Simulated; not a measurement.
# Se4Tl2Ni4, PBE: a self-consistent calculation at fixed positions

Program: an electronic-structure code (development build), plane waves with its own PAW datasets. The cell is strained, with displaced atoms. It was generated, and needn't be a real material.

## Input

Lengths are in Å, energies in eV and positions fractional. Keys for the starting density, mixing and convergence are left out.

```yaml
crystal:
  lattice:
    - [0.22996, 7.979858, -0.203241]
    - [3.84623, 0.11498, 0.071331]
    - [1.857564, 2.227742, -6.642863]
  atoms:
    - { symbol: Se, position: [0.175429, 0.40335, 0.298613] }
    - { symbol: Se, position: [0.712972, 0.36077, 0.277444] }
    - { symbol: Se, position: [0.322197, 0.689767, 0.734325] }
    - { symbol: Se, position: [0.850276, 0.652267, 0.675578] }
    - { symbol: Tl, position: [0.023777, 0.97478, 0.989354] }
    - { symbol: Tl, position: [0.461726, 0.994471, 0.023174] }
    - { symbol: Ni, position: [0.35006, 0.223316, 0.515777] }
    - { symbol: Ni, position: [0.862443, 0.25464, 0.514193] }
    - { symbol: Ni, position: [0.143531, 0.7307, 0.519166] }
    - { symbol: Ni, position: [0.612613, 0.737654, 0.536224] }
kpoints:
  mp_grid: { grid: [3, 5, 3], shift: [0.5, 0.0, 0.5] }
magnetization:
  spin_polarized: false
scf:
  occupations: { method: cold, width: 0.2485 }
  lower_state_search: "off"
hamiltonian:
  pseudopotentials: { kind: paw }
  xc: pbe
basis:
  ecutwfc: 420
```

## Result

- Free energy: -68124.6442 eV per cell, -6812.4644 eV per atom (its zero depends on the PAW datasets)
- Energy extrapolated to zero smearing: -68124.6523 eV per cell
- Valence electrons: 162
- k-points at the start of the run: 23
- Spin: not polarised

Electrons near each atom are the smooth valence density's integral over a sphere (radii in Å: Se 1.40, Tl 1.40, Ni 1.38). The spheres may overlap, only waves up to 11 Å⁻¹ are summed, and the values aren't ionic charges.

| Atom | Electrons |
|---|---|
| Se 1 | 15.20 |
| Se 2 | 14.95 |
| Se 3 | 15.26 |
| Se 4 | 15.41 |
| Tl 5 | 11.20 |
| Tl 6 | 11.19 |
| Ni 7 | 17.72 |
| Ni 8 | 18.01 |
| Ni 9 | 17.97 |
| Ni 10 | 17.64 |

Long-wave Fourier components of the smooth valence density, as the integral over the cell of the density times exp(-iG·r), in electrons:

| h k l | d, Å | Re | Im |
|---|---|---|---|
| 1 0 0 | 7.513 | 4.38 | -7.70 |
| 0 0 1 | 6.617 | -59.5 | 7.35 |
| 1 0 1 | 6.074 | -0.09 | -4.45 |
| 1 0 -1 | 4.303 | -5.74 | -1.71 |
| 2 0 1 | 3.869 | -1.77 | 4.92 |
| 2 0 0 | 3.757 | -22.1 | 7.02 |
| 0 1 0 | 3.727 | -13.7 | 6.62 |
| 0 1 1 | 3.649 | -13.1 | 5.53 |
| 1 1 1 | 3.505 | 8.49 | 2.90 |
| 1 0 2 | 3.489 | 7.77 | -0.15 |
| 1 -1 0 | 3.377 | -13.0 | -2.73 |
| 0 0 2 | 3.309 | 30.8 | -17.2 |
| 1 1 0 | 3.302 | -0.18 | -6.96 |
| 1 -1 -1 | 3.097 | 1.24 | -5.66 |

This state isn't known to be the ground state. Spin polarisation was switched off, and a magnetic state may lie much lower.
